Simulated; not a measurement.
# Ag2Sb2S4, r2SCAN with spin-orbit coupling: a self-consistent calculation at fixed positions

Program: an electronic-structure code (development build), plane waves with its own PAW datasets. The cell is a known structure type with other elements put in, at an estimated volume. It was generated, and needn't be a real material.

## Input

Lengths are in Å, energies in eV and positions fractional. Keys for the starting density, mixing and convergence are left out.

```yaml
crystal:
  lattice:
    - [0.0, 5.951737, 0.0]
    - [5.951737, 0.0, 0.0]
    - [2.975868, 2.975868, -5.316456]
  atoms:
    - { symbol: Ag, position: [0.0, 0.0, 0.0] }
    - { symbol: Ag, position: [0.75, 0.25, 0.5] }
    - { symbol: Sb, position: [0.5, 0.5, 0.0] }
    - { symbol: Sb, position: [0.25, 0.75, 0.5] }
    - { symbol: S, position: [0.375, 0.405, 0.75] }
    - { symbol: S, position: [0.595, 0.125, 0.25] }
    - { symbol: S, position: [0.875, 0.845, 0.75] }
    - { symbol: S, position: [0.155, 0.625, 0.25] }
kpoints:
  mp_grid: { grid: [4, 4, 4], shift: [0.0, 0.0, 0.5] }
magnetization:
  noncollinear: true
  spin_orbit: true
scf:
  occupations: { method: fermi_dirac, width: 0.0662 }
hamiltonian:
  pseudopotentials: { kind: paw_fr }
  xc: r2scan
basis:
  ecutwfc: 500
```

## Result

- Free energy: -31788.8766 eV per cell, -3973.6096 eV per atom (its zero depends on the PAW datasets)
- Energy extrapolated to zero smearing: -31788.8675 eV per cell
- Valence electrons: 92
- k-points at the start of the run: 11
- Spin: spinor wavefunctions, with every site's spin moment under 0.01 μB

Electrons near each atom are the smooth valence density's integral over a sphere (radii in Å: Ag 1.40, Sb 1.40, S 1.32). The spheres may overlap, only waves up to 11 Å⁻¹ are summed, and the values aren't ionic charges.

| Atom | Electrons |
|---|---|
| Ag 1 | 17.99 |
| Ag 2 | 17.99 |
| Sb 3 | 13.32 |
| Sb 4 | 13.32 |
| S 5 | 5.53 |
| S 6 | 5.53 |
| S 7 | 5.53 |
| S 8 | 5.53 |

Long-wave Fourier components of the smooth valence density, as the integral over the cell of the density times exp(-iG·r), in electrons:

| h k l | d, Å | Re | Im |
|---|---|---|---|
| 0 1 0 | 5.194 | 3.08 | -3.08 |
| 0 1 1 | 5.194 | 3.08 | 3.08 |
| 1 0 0 | 5.194 | 3.08 | 3.08 |
| 1 0 1 | 5.194 | 3.08 | -3.08 |
| 1 -1 1 | 3.300 | 45.9 | 12.1 |
| 1 -1 -1 | 3.300 | 45.9 | -12.1 |
| 1 1 0 | 3.300 | 45.9 | 12.1 |
| 1 1 2 | 3.300 | 45.9 | -12.1 |
| 0 1 2 | 3.045 | 4.61 | -4.61 |
| 0 1 -1 | 3.045 | 4.61 | 4.61 |
| 1 0 2 | 3.045 | 4.61 | 4.61 |
| 1 0 -1 | 3.045 | 4.61 | -4.61 |
| 0 2 1 | 2.976 | 32.7 | 0.00 |
| 2 0 1 | 2.976 | 32.7 | 0.00 |

This state isn't known to be the ground state.
